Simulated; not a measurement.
# Ru3B2Ce, PBE: a self-consistent calculation at fixed positions

Program: an electronic-structure code (development build), plane waves with its own PAW datasets. The cell is strained, with displaced atoms. It was generated, and needn't be a real material.

## Input

Lengths are in Å, energies in eV and positions fractional. Keys for the starting density, mixing and convergence are left out.

```yaml
crystal:
  lattice:
    - [5.48350579, 0.07045087, 0.00371222]
    - [-2.68074068, 4.82948873, -0.0581937]
    - [0.00200891, -0.03520422, 3.05688378]
  atoms:
    - { symbol: Ru, position: [0.49178561, 0.98953786, 0.50719723], spin: 2.0 }
    - { symbol: Ru, position: [0.50458803, 0.50060667, 0.5032641], spin: -2.0 }
    - { symbol: Ru, position: [0.00642757, 0.50096764, 0.49587267], spin: 2.0 }
    - { symbol: B, position: [0.33357099, 0.65803428, 0.98201131], spin: 0.0 }
    - { symbol: B, position: [0.66790383, 0.33808225, 0.00687022], spin: 0.0 }
    - { symbol: Ce, position: [0.99994548, 0.99287824, 0.99206097], spin: -1.0 }
kpoints:
  mp_grid: { grid: [4, 4, 6], shift: [0.5, 0.5, 0.5] }
magnetization:
  spin_polarized: true
scf:
  occupations: { method: fermi_dirac }
hamiltonian:
  pseudopotentials: { kind: paw }
  xc: pbe
basis:
  ecutwfc: 420
```

## Result

- Free energy: -24526.3682 eV per cell, -4087.7280 eV per atom (its zero depends on the PAW datasets)
- Energy extrapolated to zero smearing: -24526.2801 eV per cell
- Valence electrons: 66
- k-points at the start of the run: 48
- Spin: collinear, with every site's spin moment under 0.01 μB

Electrons near each atom are the smooth valence density's integral over a sphere (radii in Å: Ru 1.40, B 1.15, Ce 1.40). The spheres may overlap, only waves up to 11 Å⁻¹ are summed, and the values aren't ionic charges.

| Atom | Electrons |
|---|---|
| Ru 1 | 15.40 |
| Ru 2 | 15.53 |
| Ru 3 | 15.45 |
| B 4 | 3.15 |
| B 5 | 3.05 |
| Ce 6 | 9.45 |

Long-wave Fourier components of the smooth valence density, as its integral over the cell times exp(-iG·r), in electrons:

| h k l | d, Å | Re | Im |
|---|---|---|---|
| 0 1 0 | 4.863 | -7.39 | 1.33 |
| 1 0 0 | 4.828 | -7.17 | -0.82 |
| 1 -1 0 | 4.725 | -7.04 | -0.02 |
| 0 0 1 | 3.056 | -21.9 | 0.75 |
| 1 1 0 | 2.822 | -2.68 | -0.74 |
| 1 -2 0 | 2.760 | -2.81 | 0.24 |
| 2 -1 0 | 2.741 | -2.80 | 1.26 |
| 0 1 -1 | 2.615 | 10.9 | -1.05 |
| 1 0 -1 | 2.594 | 10.5 | 1.18 |
| 1 -1 1 | 2.581 | 10.5 | -0.18 |
| 1 0 1 | 2.571 | 10.7 | -0.11 |
| 0 1 1 | 2.561 | 10.2 | 0.05 |
| 1 -1 -1 | 2.551 | 10.6 | -0.46 |
| 0 2 0 | 2.431 | 25.0 | 1.10 |

This state isn't known to be the ground state. An open f shell has many self-consistent states, and a run often ends in a higher one.
